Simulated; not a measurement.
# Lu2Sr2Cu2S6, BLYP: a self-consistent calculation at fixed positions

Program: an electronic-structure code (development build), plane waves with its own PAW datasets. The cell is strained, with displaced atoms. It was generated, and needn't be a real material.

## Input

Lengths are in Å, energies in eV and positions fractional. Keys for the starting density, mixing and convergence are left out.

```yaml
crystal:
  lattice:
    - [3.932441, -0.005939, 0.010992]
    - [1.976054, -6.506822, -0.003783]
    - [-0.028163, -0.01436, -10.037933]
  atoms:
    - { symbol: Lu, position: [0.969849, 0.000573, 0.001486] }
    - { symbol: Lu, position: [0.043166, 0.963842, 0.496054] }
    - { symbol: Sr, position: [0.749605, 0.486387, 0.740203] }
    - { symbol: Sr, position: [0.216954, 0.527218, 0.2548] }
    - { symbol: Cu, position: [0.434849, 0.036066, 0.755269] }
    - { symbol: Cu, position: [0.552293, 0.963609, 0.241799] }
    - { symbol: S, position: [0.308177, 0.294989, 0.964503] }
    - { symbol: S, position: [0.7516, 0.723952, 0.43286] }
    - { symbol: S, position: [0.625507, 0.706516, 0.074068] }
    - { symbol: S, position: [0.393208, 0.276403, 0.545531] }
    - { symbol: S, position: [0.058053, 0.844851, 0.753176] }
    - { symbol: S, position: [0.923594, 0.122399, 0.241999] }
kpoints:
  mp_grid: { grid: [5, 3, 2], shift: [0.0, 0.0, 0.5] }
magnetization:
  spin_polarized: false
scf:
  occupations: { method: fermi_dirac, width: 0.0116 }
  lower_state_search: "off"
hamiltonian:
  pseudopotentials: { kind: paw }
  xc: blyp
basis:
  ecutwfc: 420
```

## Result

- Free energy: -55351.5277 eV per cell, -4612.6273 eV per atom (its zero depends on the PAW datasets)
- Energy extrapolated to zero smearing: -55351.5277 eV per cell
- Valence electrons: 144
- k-points at the start of the run: 15
- Spin: not polarised

Electrons near each atom are the smooth valence density's integral over a sphere (radii in Å: Lu 1.40, Sr 1.40, Cu 1.40, S 1.32). The spheres may overlap, only waves up to 11 Å⁻¹ are summed, and the values aren't ionic charges.

| Atom | Electrons |
|---|---|
| Lu 1 | 22.89 |
| Lu 2 | 22.98 |
| Sr 3 | 7.99 |
| Sr 4 | 8.09 |
| Cu 5 | 18.56 |
| Cu 6 | 18.97 |
| S 7 | 5.33 |
| S 8 | 5.60 |
| S 9 | 5.42 |
| S 10 | 5.34 |
| S 11 | 5.54 |
| S 12 | 5.70 |

Long-wave Fourier components of the smooth valence density, as its integral over the cell times exp(-iG·r), in electrons:

| h k l | d, Å | Re | Im |
|---|---|---|---|
| 0 0 1 | 10.038 | 1.15 | -2.85 |
| 0 1 0 | 6.504 | 65.2 | 6.34 |
| 0 1 1 | 5.465 | 10.9 | -6.22 |
| 0 1 -1 | 5.451 | -7.09 | -3.93 |
| 0 0 2 | 5.019 | -0.95 | -1.51 |
| 0 1 2 | 3.979 | 11.5 | 1.90 |
| 0 1 -2 | 3.968 | 12.3 | 1.03 |
| 1 1 0 | 3.767 | 3.21 | 4.23 |
| 1 0 0 | 3.761 | 8.89 | -1.62 |
| 1 1 -1 | 3.532 | -10.4 | 0.50 |
| 1 0 -1 | 3.529 | -8.54 | 7.54 |
| 1 1 1 | 3.522 | 8.65 | 2.09 |
| 1 0 1 | 3.515 | 5.42 | 5.20 |
| 0 0 3 | 3.346 | -3.10 | -3.72 |

This state isn't known to be the ground state.
